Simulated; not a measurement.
# Rb3Br4Au, PBE: a self-consistent calculation at fixed positions

Program: an electronic-structure code (development build), plane waves with its own PAW datasets. The system is an isolated atom, molecule or cluster in a periodic box.

## Input

Lengths are in Å, energies in eV and positions fractional. Keys for the starting density, mixing and convergence are left out.

```yaml
crystal:
  lattice:
    - [14.826213, 0.0, 0.0]
    - [0.0, 14.826213, 0.0]
    - [0.0, 0.0, 14.826213]
  atoms:
    - { symbol: Rb, position: [0.271393073, 0.50677323, 0.448935012] }
    - { symbol: Br, position: [0.723141315, 0.51354646, 0.397870023] }
    - { symbol: Rb, position: [0.611570657, 0.301523836, 0.448935012] }
    - { symbol: Br, position: [0.5, 0.5, 0.5] }
    - { symbol: Br, position: [0.379514595, 0.627829323, 0.641152523] }
    - { symbol: Br, position: [0.588206499, 0.385717137, 0.676314775] }
    - { symbol: Au, position: [0.483860547, 0.50677323, 0.658733649] }
    - { symbol: Rb, position: [0.611570657, 0.712022624, 0.448935012] }
kpoints:
  mp_grid: { grid: [1, 1, 1], shift: [0.0, 0.0, 0.0] }
magnetization:
  spin_polarized: false
scf:
  occupations: { method: fermi_dirac }
  lower_state_search: "off"
hamiltonian:
  pseudopotentials: { kind: paw }
  xc: pbe
basis:
  ecutwfc: 420
```

## Result

- Free energy: -34089.5625 eV per cell, -4261.1953 eV per atom (its zero depends on the PAW datasets)
- Energy extrapolated to zero smearing: -34089.5447 eV per cell
- Valence electrons: 74
- k-points at the start of the run: 1
- Spin: not polarised

Electrons near each atom are the smooth valence density's integral over a sphere (radii in Å: Rb 1.40, Br 1.40, Au 1.40). The spheres may overlap, only waves up to 11 Å⁻¹ are summed, and the values aren't ionic charges.

| Atom | Electrons |
|---|---|
| Rb 1 | 7.42 |
| Br 2 | 6.03 |
| Rb 3 | 7.42 |
| Br 4 | 6.23 |
| Br 5 | 6.16 |
| Br 6 | 6.16 |
| Au 7 | 18.05 |
| Rb 8 | 7.42 |

Long-wave Fourier components of the smooth valence density, as its integral over the cell times exp(-iG·r), in electrons:

| h k l | d, Å | Re | Im |
|---|---|---|---|
| 0 0 1 | 14.826 | -53.7 | 15.4 |
| 0 1 0 | 14.826 | -56.0 | 2.38 |
| 1 0 0 | 14.826 | -51.6 | 6.60 |
| 0 1 1 | 10.484 | 39.3 | -17.9 |
| 0 1 -1 | 10.484 | 39.1 | 12.9 |
| 1 0 1 | 10.484 | 42.6 | -24.8 |
| 1 0 -1 | 10.484 | 28.8 | 14.0 |
| 1 1 0 | 10.484 | 43.9 | -0.41 |
| 1 -1 0 | 10.484 | 32.9 | 1.12 |
| 1 1 1 | 8.560 | -32.3 | 24.1 |
| 1 1 -1 | 8.560 | -23.7 | -23.8 |
| 1 -1 1 | 8.560 | -26.3 | 12.0 |
| 1 -1 -1 | 8.560 | -18.2 | -16.3 |
| 0 0 2 | 7.413 | 13.6 | -7.42 |

This state isn't known to be the ground state.
